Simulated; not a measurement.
# Eu2As2In3Si, PBE: a self-consistent calculation at fixed positions

Program: an electronic-structure code (development build), plane waves with its own PAW datasets. The cell is a stack of two films. It was generated, and needn't be a real material.

## Input

Lengths are in Å, energies in eV and positions fractional. Keys for the starting density, mixing and convergence are left out.

```yaml
crystal:
  lattice:
    - [4.433281, -0.01204, -0.091015]
    - [-0.01204, 4.399595, -0.013728]
    - [-0.226424, -0.034152, 11.033653]
  atoms:
    - { symbol: Eu, position: [0.15366, 0.446911, 0.146896] }
    - { symbol: Eu, position: [0.694482, 0.977446, 0.405829] }
    - { symbol: As, position: [0.677582, 0.980982, 0.134396] }
    - { symbol: As, position: [0.164391, 0.474542, 0.411511] }
    - { symbol: In, position: [0.160882, 0.841558, 0.889098] }
    - { symbol: In, position: [0.669222, 0.331446, 0.895021] }
    - { symbol: In, position: [0.673808, 0.819698, 0.684951] }
    - { symbol: Si, position: [0.17375, 0.332193, 0.685915] }
kpoints:
  mp_grid: { grid: [4, 4, 2], shift: [0.0, 0.0, 0.5] }
magnetization:
  spin_polarized: false
scf:
  occupations: { method: fermi_dirac }
  lower_state_search: "off"
hamiltonian:
  pseudopotentials: { kind: paw }
  xc: pbe
basis:
  ecutwfc: 420
```

## Result

- Free energy: -44664.4751 eV per cell, -5583.0594 eV per atom (its zero depends on the PAW datasets)
- Energy extrapolated to zero smearing: -44663.5771 eV per cell
- Valence electrons: 107
- k-points at the start of the run: 16
- Spin: not polarised

Electrons near each atom are the smooth valence density's integral over a sphere (radii in Å: Eu 1.40, As 1.40, In 1.40, Si 1.40). The spheres may overlap, only waves up to 11 Å⁻¹ are summed, and the values aren't ionic charges.

| Atom | Electrons |
|---|---|
| Eu 1 | 14.71 |
| Eu 2 | 14.68 |
| As 3 | 14.01 |
| As 4 | 14.01 |
| In 5 | 11.44 |
| In 6 | 11.43 |
| In 7 | 11.42 |
| Si 8 | 2.83 |

Long-wave Fourier components of the smooth valence density, as its integral over the cell times exp(-iG·r), in electrons:

| h k l | d, Å | Re | Im |
|---|---|---|---|
| 0 0 1 | 11.027 | 6.57 | -10.1 |
| 0 0 2 | 5.513 | 1.05 | 9.43 |
| 1 0 0 | 4.430 | 0.74 | 8.99 |
| 0 1 0 | 4.399 | 4.22 | 3.84 |
| 1 0 -1 | 4.171 | 5.45 | 3.47 |
| 0 1 -1 | 4.095 | 8.68 | -7.38 |
| 0 1 1 | 4.077 | -8.21 | -1.35 |
| 1 0 1 | 4.054 | -4.49 | -6.94 |
| 0 0 3 | 3.675 | -14.4 | -20.7 |
| 1 0 -2 | 3.525 | -2.88 | -6.17 |
| 0 1 -2 | 3.450 | -4.43 | -1.65 |
| 0 1 2 | 3.428 | 1.41 | -6.81 |
| 1 0 2 | 3.386 | 6.87 | 0.59 |
| 1 -1 0 | 3.131 | -14.0 | 32.1 |

This state isn't known to be the ground state.
